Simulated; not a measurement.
# Sb2Cd2Br2Se4, r2SCAN: a self-consistent calculation at fixed positions

Program: an electronic-structure code (development build), plane waves with its own PAW datasets. The cell is a known structure type with other elements put in, at an estimated volume. It was generated, and needn't be a real material.

## Input

Lengths are in Å, energies in eV and positions fractional. Keys for the starting density, mixing and convergence are left out.

```yaml
crystal:
  lattice:
    - [0.0, 4.079817, 0.0]
    - [6.713898, -2.039908, 0.0]
    - [0.194235, 0.0, -10.02486]
  atoms:
    - { symbol: Sb, position: [0.28673, 0.57346, 0.31185] }
    - { symbol: Sb, position: [0.71327, 0.42654, 0.68815] }
    - { symbol: Cd, position: [0.0, 0.0, 0.0] }
    - { symbol: Cd, position: [0.0, 0.0, 0.5] }
    - { symbol: Br, position: [0.36487, 0.72974, 0.92411] }
    - { symbol: Br, position: [0.63513, 0.27026, 0.07589] }
    - { symbol: Se, position: [0.35424, 0.70848, 0.54971] }
    - { symbol: Se, position: [0.64576, 0.29152, 0.45029] }
    - { symbol: Se, position: [0.91539, 0.83078, 0.25877] }
    - { symbol: Se, position: [0.08461, 0.16922, 0.74123] }
kpoints:
  mp_grid: { grid: [5, 3, 2], shift: [0.5, 0.5, 0.0] }
magnetization:
  spin_polarized: false
scf:
  occupations: { method: fermi_dirac, width: 0.1316 }
  lower_state_search: "off"
hamiltonian:
  pseudopotentials: { kind: paw }
  xc: r2scan
basis:
  ecutwfc: 500
```

## Result

- Free energy: -57038.8407 eV per cell, -5703.8841 eV per atom (its zero depends on the PAW datasets)
- Energy extrapolated to zero smearing: -57038.8404 eV per cell
- Valence electrons: 148
- k-points at the start of the run: 16
- Spin: not polarised

Electrons near each atom are the smooth valence density's integral over a sphere (radii in Å: Sb 1.40, Cd 1.40, Br 1.40, Se 1.40). The spheres may overlap, only waves up to 11 Å⁻¹ are summed, and the values aren't ionic charges.

| Atom | Electrons |
|---|---|
| Sb 1 | 12.93 |
| Sb 2 | 12.93 |
| Cd 3 | 18.51 |
| Cd 4 | 18.62 |
| Br 5 | 6.07 |
| Br 6 | 6.07 |
| Se 7 | 15.08 |
| Se 8 | 15.08 |
| Se 9 | 15.06 |
| Se 10 | 15.06 |

Long-wave Fourier components of the smooth valence density, as its integral over the cell times exp(-iG·r), in electrons:

| h k l | d, Å | Re | Im |
|---|---|---|---|
| 0 0 1 | 10.025 | -30.0 | 0.00 |
| 0 1 0 | 6.713 | 18.0 | 0.00 |
| 0 1 1 | 5.628 | 34.7 | 0.00 |
| 0 1 -1 | 5.528 | -8.09 | 0.00 |
| 0 0 2 | 5.012 | 18.0 | 0.00 |
| 0 1 2 | 4.054 | 25.0 | 0.00 |
| 0 1 -2 | 3.979 | 28.3 | 0.00 |
| 1 -1 0 | 3.904 | 26.9 | 0.00 |
| 1 0 0 | 3.904 | 26.9 | 0.00 |
| 1 -1 -1 | 3.644 | 12.8 | 0.00 |
| 1 0 1 | 3.644 | 12.8 | 0.00 |
| 1 0 -1 | 3.631 | 7.35 | 0.00 |
| 1 -1 1 | 3.631 | 7.35 | 0.00 |
| 0 2 0 | 3.356 | 1.04 | 0.00 |

This state isn't known to be the ground state.
